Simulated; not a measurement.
# Y2Be2O6, a composed functional: a self-consistent calculation at fixed positions

Program: an electronic-structure code (development build), plane waves with its own PAW datasets. The cell is a known structure type with other elements put in, at an estimated volume, with no exact symmetry. It was generated, and needn't be a real material.

## Input

Lengths are in Å, energies in eV and positions fractional. Keys for the starting density, mixing and convergence are left out.

```yaml
crystal:
  lattice:
    - [1.74025467, 2.95291644, 0.01716911]
    - [-3.45725433, -0.01343139, 4.0e-06]
    - [-1.3e-05, 0.06201371, 10.72845356]
  atoms:
    - { symbol: "Y", position: [0.967764, 0.015326, 0.016935] }
    - { symbol: "Y", position: [0.954705, 0.000484, 0.507706] }
    - { symbol: Be, position: [0.64512, 0.337175, 0.236955] }
    - { symbol: Be, position: [0.383996, 0.677934, 0.730402] }
    - { symbol: O, position: [0.989656, 0.998187, 0.266548] }
    - { symbol: O, position: [0.970772, 0.998802, 0.756159] }
    - { symbol: O, position: [0.687314, 0.374817, 0.068443] }
    - { symbol: O, position: [0.265528, 0.624835, 0.565027] }
    - { symbol: O, position: [0.675646, 0.355264, 0.427846] }
    - { symbol: O, position: [0.37957, 0.667892, 0.906735] }
kpoints:
  mp_grid: { grid: [6, 6, 2], shift: [0.5, 0.5, 0.5] }
magnetization:
  spin_polarized: false
scf:
  occupations: { method: fermi_dirac, width: 0.1364 }
  lower_state_search: "off"
hamiltonian:
  pseudopotentials: { kind: paw }
  xc: { exchange: slater, correlation: vwn5 }
basis:
  ecutwfc: 420
```

## Result

- Free energy: -11006.9900 eV per cell, -1100.6990 eV per atom (its zero depends on the PAW datasets)
- Energy extrapolated to zero smearing: -11006.7609 eV per cell
- Valence electrons: 62
- k-points at the start of the run: 36
- Spin: not polarised

Electrons near each atom are the smooth valence density's integral over a sphere (radii in Å: Y 1.40, Be 1.31, O 0.95). The spheres may overlap, only waves up to 11 Å⁻¹ are summed, and the values aren't ionic charges.

| Atom | Electrons |
|---|---|
| Y 1 | 9.61 |
| Y 2 | 9.73 |
| Be 3 | 2.05 |
| Be 4 | 2.40 |
| O 5 | 5.52 |
| O 6 | 5.50 |
| O 7 | 5.88 |
| O 8 | 5.83 |
| O 9 | 5.68 |
| O 10 | 5.61 |

Long-wave Fourier components of the smooth valence density, as its integral over the cell times exp(-iG·r), in electrons:

| h k l | d, Å | Re | Im |
|---|---|---|---|
| 0 0 1 | 10.728 | -0.95 | -0.01 |
| 0 0 2 | 5.364 | 16.2 | -0.18 |
| 0 0 3 | 3.576 | -1.51 | -1.33 |
| 1 -1 0 | 2.992 | 11.2 | 3.69 |
| 0 1 0 | 2.972 | 7.65 | -0.09 |
| 1 0 0 | 2.946 | 10.9 | 4.30 |
| 1 -1 1 | 2.886 | -6.84 | -0.32 |
| 1 -1 -1 | 2.878 | 9.83 | 0.68 |
| 0 1 1 | 2.868 | -6.56 | -0.24 |
| 0 1 -1 | 2.859 | 7.14 | 0.21 |
| 1 0 1 | 2.849 | 4.61 | 0.58 |
| 1 0 -1 | 2.832 | -8.99 | 2.13 |
| 0 0 4 | 2.682 | 12.5 | -6.25 |
| 1 -1 2 | 2.619 | -4.37 | 1.21 |

This state isn't known to be the ground state.
